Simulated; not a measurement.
# Au2HoSi2, PBE: a self-consistent calculation at fixed positions

Program: an electronic-structure code (development build), plane waves with its own PAW datasets. The cell is a known structure type with other elements put in, then strained and with its atoms displaced. It was generated, and needn't be a real material.

## Input

Lengths are in Å, energies in eV and positions fractional. Keys for the starting density, mixing and convergence are left out.

```yaml
crystal:
  lattice:
    - [-0.00269, 4.247437, -0.041047]
    - [4.159377, -0.00269, 0.018459]
    - [2.056182, 2.171654, -5.089868]
  atoms:
    - { symbol: Au, position: [0.712815, 0.241029, 0.520601] }
    - { symbol: Au, position: [0.276213, 0.790714, 0.453986] }
    - { symbol: Ho, position: [0.962403, 0.025248, 0.022904] }
    - { symbol: Si, position: [0.308401, 0.361712, 0.267161] }
    - { symbol: Si, position: [0.611864, 0.580364, 0.779597] }
kpoints:
  mp_grid: { grid: [5, 5, 4], shift: [0.5, 0.5, 0.0] }
magnetization:
  spin_polarized: false
scf:
  occupations: { method: fermi_dirac }
  lower_state_search: "off"
hamiltonian:
  pseudopotentials: { kind: paw }
  xc: pbe
basis:
  ecutwfc: 420
```

## Result

- Free energy: -38889.1476 eV per cell, -7777.8295 eV per atom (its zero depends on the PAW datasets)
- Energy extrapolated to zero smearing: -38888.8010 eV per cell
- Valence electrons: 67
- k-points at the start of the run: 51
- Spin: not polarised

Electrons near each atom are the smooth valence density's integral over a sphere (radii in Å: Au 1.40, Ho 1.40, Si 1.40). The spheres may overlap, only waves up to 11 Å⁻¹ are summed, and the values aren't ionic charges.

| Atom | Electrons |
|---|---|
| Au 1 | 18.20 |
| Au 2 | 18.24 |
| Ho 3 | 18.97 |
| Si 4 | 4.04 |
| Si 5 | 3.55 |

Long-wave Fourier components of the smooth valence density, as its integral over the cell times exp(-iG·r), in electrons:

| h k l | d, Å | Re | Im |
|---|---|---|---|
| 0 0 1 | 5.078 | -13.3 | -5.05 |
| 1 0 1 | 3.945 | 12.3 | 1.09 |
| 1 0 0 | 3.891 | 7.65 | 2.97 |
| 0 1 0 | 3.861 | 17.0 | -3.47 |
| 0 1 1 | 3.837 | 14.0 | -4.83 |
| 1 -1 0 | 2.973 | -8.56 | 2.22 |
| 1 1 1 | 2.970 | -7.56 | -0.60 |
| 1 0 2 | 2.672 | 17.7 | 0.22 |
| 0 1 -1 | 2.637 | 5.81 | 1.41 |
| 1 0 -1 | 2.623 | 20.5 | 4.58 |
| 0 1 2 | 2.614 | 6.63 | -5.73 |
| 1 -1 1 | 2.588 | 31.6 | 7.21 |
| 1 1 2 | 2.572 | 31.9 | -0.65 |
| 1 1 0 | 2.555 | 30.5 | -0.36 |

This state isn't known to be the ground state.
